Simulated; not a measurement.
# Li4Tl2Mg2, PBEsol: a self-consistent calculation at fixed positions

Program: an electronic-structure code (development build), plane waves with its own PAW datasets. The cell is strained, with displaced atoms. It was generated, and needn't be a real material.

## Input

Lengths are in Å, energies in eV and positions fractional. Keys for the starting density, mixing and convergence are left out.

```yaml
crystal:
  lattice:
    - [-3.429136, 7.00731, 3.292405]
    - [3.464959, -0.06498, 3.45819]
    - [3.383576, 3.472674, 0.016403]
  atoms:
    - { symbol: Li, position: [0.121255, 0.380049, 0.252727] }
    - { symbol: Li, position: [0.615814, 0.86123, 0.248989] }
    - { symbol: Li, position: [0.390646, 0.152112, 0.724502] }
    - { symbol: Li, position: [0.876004, 0.611395, 0.755137] }
    - { symbol: Tl, position: [0.236079, 0.751251, 0.51624] }
    - { symbol: Tl, position: [0.742868, 0.241695, 0.506826] }
    - { symbol: Mg, position: [0.004044, 0.02838, 0.973967] }
    - { symbol: Mg, position: [0.493409, 0.488994, 0.019581] }
kpoints:
  mp_grid: { grid: [3, 4, 5], shift: [0.0, 0.0, 0.0] }
magnetization:
  spin_polarized: false
scf:
  occupations: { method: cold, width: 0.2172 }
  lower_state_search: "off"
hamiltonian:
  pseudopotentials: { kind: paw }
  xc: pbesol
basis:
  ecutwfc: 420
```

## Result

- Free energy: -27229.1055 eV per cell, -3403.6382 eV per atom (its zero depends on the PAW datasets)
- Energy extrapolated to zero smearing: -27229.1087 eV per cell
- Valence electrons: 58
- k-points at the start of the run: 31
- Spin: not polarised

Electrons near each atom are the smooth valence density's integral over a sphere (radii in Å: Li 1.40, Tl 1.40, Mg 1.40). The spheres may overlap, only waves up to 11 Å⁻¹ are summed, and the values aren't ionic charges.

| Atom | Electrons |
|---|---|
| Li 1 | 2.66 |
| Li 2 | 2.64 |
| Li 3 | 2.67 |
| Li 4 | 2.65 |
| Tl 5 | 11.33 |
| Tl 6 | 11.32 |
| Mg 7 | 8.79 |
| Mg 8 | 8.80 |

Long-wave Fourier components of the smooth valence density, as its integral over the cell times exp(-iG·r), in electrons:

| h k l | d, Å | Re | Im |
|---|---|---|---|
| 1 0 0 | 7.867 | 0.27 | -0.47 |
| 1 0 1 | 4.194 | 0.16 | 2.02 |
| 0 1 0 | 4.181 | -0.17 | -2.18 |
| 0 1 1 | 4.132 | -0.76 | 0.50 |
| 1 -1 0 | 4.063 | -2.31 | 0.21 |
| 1 1 1 | 3.963 | -2.36 | -0.71 |
| 0 0 1 | 3.936 | -2.30 | 1.56 |
| 2 0 0 | 3.933 | -0.99 | -2.10 |
| 2 0 1 | 3.503 | 23.0 | 1.37 |
| 1 -1 -1 | 3.414 | 22.5 | 2.68 |
| 1 1 0 | 3.407 | 22.5 | 0.79 |
| 2 -1 0 | 3.223 | -1.32 | 0.69 |
| 2 1 1 | 3.146 | 0.90 | -0.60 |
| 1 0 -1 | 3.092 | -0.32 | -2.30 |

This state isn't known to be the ground state.
